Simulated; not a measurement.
# Bi2P2O8, PBE: a self-consistent calculation at fixed positions

Program: an electronic-structure code (development build), plane waves with its own PAW datasets. The cell matches entry 9008089 of the Crystallography Open Database, at 1.019 times its volume per atom.

## Input

Lengths are in Å, energies in eV and positions fractional. Keys for the starting density, mixing and convergence are left out.

```yaml
crystal:
  lattice:
    - [4.91099, 0.0, 0.0]
    - [0.0, 7.104833, 0.0]
    - [-0.520132, 0.0, 4.71129]
  atoms:
    - { symbol: Bi, position: [0.144, 0.0, 0.175] }
    - { symbol: Bi, position: [0.856, 0.5, 0.825] }
    - { symbol: P, position: [0.31, 0.5, 0.325] }
    - { symbol: P, position: [0.69, 0.0, 0.675] }
    - { symbol: O, position: [0.22, 0.332, 0.125] }
    - { symbol: O, position: [0.78, 0.832, 0.875] }
    - { symbol: O, position: [0.108, 0.668, 0.257] }
    - { symbol: O, position: [0.892, 0.168, 0.743] }
    - { symbol: O, position: [0.607, 0.561, 0.278] }
    - { symbol: O, position: [0.393, 0.061, 0.722] }
    - { symbol: O, position: [0.3, 0.439, 0.64] }
    - { symbol: O, position: [0.7, 0.939, 0.36] }
kpoints:
  mp_grid: { grid: [4, 3, 4], shift: [0.5, 0.5, 0.5] }
magnetization:
  spin_polarized: false
scf:
  occupations: { method: fermi_dirac }
  lower_state_search: "off"
hamiltonian:
  pseudopotentials: { kind: paw }
  xc: pbe
basis:
  ecutwfc: 420
```

## Result

- Free energy: -30845.2082 eV per cell, -2570.4340 eV per atom (its zero depends on the PAW datasets)
- Energy extrapolated to zero smearing: -30845.2082 eV per cell
- Valence electrons: 88
- k-points at the start of the run: 16
- Spin: not polarised

Electrons near each atom are the smooth valence density's integral over a sphere (radii in Å: Bi 1.40, P 1.39, O 0.95). The spheres may overlap, only waves up to 11 Å⁻¹ are summed, and the values aren't ionic charges.

| Atom | Electrons |
|---|---|
| Bi 1 | 12.40 |
| Bi 2 | 12.40 |
| P 3 | 9.40 |
| P 4 | 9.40 |
| O 5 | 5.87 |
| O 6 | 5.87 |
| O 7 | 5.85 |
| O 8 | 5.85 |
| O 9 | 5.81 |
| O 10 | 5.81 |
| O 11 | 5.82 |
| O 12 | 5.82 |

Long-wave Fourier components of the smooth valence density, as its integral over the cell times exp(-iG·r), in electrons:

| h k l | d, Å | Re | Im |
|---|---|---|---|
| 1 0 0 | 4.881 | 9.99 | 0.00 |
| 0 0 1 | 4.711 | 5.54 | 0.00 |
| 1 1 0 | 4.023 | -9.41 | 0.41 |
| 1 -1 0 | 4.023 | 9.41 | 0.41 |
| 0 1 1 | 3.926 | 9.45 | -2.38 |
| 0 1 -1 | 3.926 | -9.45 | 2.38 |
| 1 0 -1 | 3.593 | 26.1 | 0.00 |
| 0 2 0 | 3.552 | 26.4 | -0.03 |
| 1 0 1 | 3.218 | -5.02 | 0.00 |
| 1 1 -1 | 3.206 | -5.08 | 2.06 |
| 1 -1 -1 | 3.206 | 5.08 | 2.06 |
| 1 1 1 | 2.931 | -1.58 | -17.6 |
| 1 -1 1 | 2.931 | 1.58 | -17.6 |
| 1 2 0 | 2.872 | -3.07 | -1.54 |

This state isn't known to be the ground state.
